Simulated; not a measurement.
# Sr2Fe2O4, PBE: a self-consistent calculation at fixed positions

Program: an electronic-structure code (development build), plane waves with its own PAW datasets. The cell is a slab in vacuum. It was generated, and needn't be a real material.

## Input

Lengths are in Å, energies in eV and positions fractional. Keys for the starting density, mixing and convergence are left out.

```yaml
crystal:
  lattice:
    - [5.292508, 0.0, 0.0]
    - [-0.011272, -3.993603, 0.0]
    - [0.0, 0.0, 16.649913]
  atoms:
    - { symbol: Sr, position: [0.657447, 0.491199, 0.035659] }
    - { symbol: Sr, position: [0.998288, 0.51269, 0.19248] }
    - { symbol: Fe, position: [0.092962, 0.970336, 0.0305], spin: 4.0 }
    - { symbol: Fe, position: [0.533769, 0.037816, 0.200362], spin: 4.0 }
    - { symbol: O, position: [0.807182, 0.974611, 0.10946] }
    - { symbol: O, position: [0.306651, 0.99602, 0.27761] }
    - { symbol: O, position: [0.147462, 0.533022, 0.052215] }
    - { symbol: O, position: [0.575138, 0.53477, 0.181518] }
kpoints:
  mp_grid: { grid: [4, 5, 1], shift: [0.0, 0.0, 0.0] }
magnetization:
  spin_polarized: true
scf:
  occupations: { method: methfessel_paxton, width: 0.0118 }
hamiltonian:
  pseudopotentials: { kind: paw }
  xc: pbe
basis:
  ecutwfc: 420
```

## Result

- Free energy: -18320.2465 eV per cell, -2290.0308 eV per atom (its zero depends on the PAW datasets)
- Energy extrapolated to zero smearing: -18320.2465 eV per cell
- Valence electrons: 76
- k-points at the start of the run: 11
- Spin: collinear
- Total spin moment of the cell: about 6.4 μB

Electrons near each atom are the smooth valence density's integral over a sphere (radii in Å: Sr 1.40, Fe 1.40, O 0.95). The spheres may overlap, only waves up to 11 Å⁻¹ are summed, and the values aren't ionic charges. The spin moments are the program's own, from other spheres that don't overlap.

| Atom | Electrons | Spin moment, μB |
|---|---|---|
| Sr 1 | 8.14 | -0.01 |
| Sr 2 | 8.16 | 0.00 |
| Fe 3 | 15.72 | 2.58 |
| Fe 4 | 15.97 | 2.36 |
| O 5 | 5.68 | 0.10 |
| O 6 | 5.52 | 0.30 |
| O 7 | 5.65 | 0.10 |
| O 8 | 5.66 | 0.06 |

Long-wave Fourier components of the smooth valence density, as its integral over the cell times exp(-iG·r), in electrons:

| h k l | d, Å | Re | Im |
|---|---|---|---|
| 0 0 1 | 16.650 | 44.8 | -46.3 |
| 0 0 2 | 8.325 | -0.44 | -35.8 |
| 0 0 3 | 5.550 | -2.39 | -3.92 |
| 1 0 0 | 5.293 | -0.24 | -0.62 |
| 1 0 1 | 5.044 | 10.7 | 10.1 |
| 1 0 -1 | 5.044 | 7.30 | -8.02 |
| 1 0 2 | 4.466 | 27.9 | -3.58 |
| 1 0 -2 | 4.466 | 13.3 | -3.23 |
| 0 0 4 | 4.162 | 17.9 | -0.69 |
| 0 1 0 | 3.994 | 13.2 | 2.72 |
| 0 1 1 | 3.884 | 4.34 | -5.90 |
| 0 1 -1 | 3.884 | 4.41 | 12.7 |
| 1 0 3 | 3.830 | 17.4 | -28.4 |
| 1 0 -3 | 3.830 | 13.3 | 1.78 |

This state isn't known to be the ground state.
